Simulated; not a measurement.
# Cs2I6S2, r2SCAN: a self-consistent calculation at fixed positions

Program: an electronic-structure code (development build), plane waves with its own PAW datasets. The cell is a known structure type with other elements put in, then strained and with its atoms displaced. It was generated, and needn't be a real material.

## Input

Lengths are in Å, energies in eV and positions fractional. Keys for the starting density, mixing and convergence are left out.

```yaml
crystal:
  lattice:
    - [4.209859, 7.091802, -0.018594]
    - [-4.002056, 6.971827, -0.051235]
    - [0.027217, -0.033616, 6.727047]
  atoms:
    - { symbol: Cs, position: [0.347416, 0.332221, 0.260098] }
    - { symbol: Cs, position: [0.619341, 0.682295, 0.75074] }
    - { symbol: I, position: [0.119275, 0.679367, 0.755615] }
    - { symbol: I, position: [0.306318, 0.85319, 0.234344] }
    - { symbol: I, position: [0.160043, 0.137788, 0.740897] }
    - { symbol: I, position: [0.806543, 0.37027, 0.313601] }
    - { symbol: I, position: [0.649918, 0.151576, 0.734005] }
    - { symbol: I, position: [0.813215, 0.848551, 0.248508] }
    - { symbol: S, position: [0.983923, 0.019579, 0.006119] }
    - { symbol: S, position: [0.981997, 0.999357, 0.44413] }
kpoints:
  mp_grid: { grid: [3, 3, 3], shift: [0.5, 0.0, 0.5] }
magnetization:
  spin_polarized: false
scf:
  occupations: { method: fermi_dirac }
  lower_state_search: "off"
hamiltonian:
  pseudopotentials: { kind: paw }
  xc: r2scan
basis:
  ecutwfc: 500
```

## Result

- Free energy: -58354.3366 eV per cell, -5835.4337 eV per atom (its zero depends on the PAW datasets)
- Energy extrapolated to zero smearing: -58354.1892 eV per cell
- Valence electrons: 132
- k-points at the start of the run: 14
- Spin: not polarised

Electrons near each atom are the smooth valence density's integral over a sphere (radii in Å: Cs 1.40, I 1.40, S 1.32). The spheres may overlap, only waves up to 11 Å⁻¹ are summed, and the values aren't ionic charges.

| Atom | Electrons |
|---|---|
| Cs 1 | 6.68 |
| Cs 2 | 6.68 |
| I 3 | 15.04 |
| I 4 | 15.04 |
| I 5 | 15.02 |
| I 6 | 15.05 |
| I 7 | 15.05 |
| I 8 | 15.03 |
| S 9 | 5.01 |
| S 10 | 5.07 |

Long-wave Fourier components of the smooth valence density, as its integral over the cell times exp(-iG·r), in electrons:

| h k l | d, Å | Re | Im |
|---|---|---|---|
| 1 0 0 | 7.182 | 17.2 | 3.29 |
| 1 1 0 | 7.029 | 16.8 | 1.12 |
| 0 1 0 | 7.000 | 23.4 | 2.85 |
| 0 0 1 | 6.727 | -6.19 | -0.56 |
| 1 0 1 | 4.914 | 12.2 | -4.85 |
| 1 0 -1 | 4.904 | -14.2 | -8.47 |
| 1 1 -1 | 4.885 | 12.3 | 5.09 |
| 0 1 -1 | 4.880 | -8.28 | 4.74 |
| 1 1 1 | 4.835 | -14.8 | 0.40 |
| 0 1 1 | 4.821 | 15.2 | 9.09 |
| 2 1 0 | 4.122 | -9.18 | -1.60 |
| 1 -1 0 | 4.104 | -7.01 | -9.72 |
| 1 2 0 | 4.019 | -7.31 | 0.47 |
| 2 0 0 | 3.591 | -28.1 | -8.56 |

This state isn't known to be the ground state.
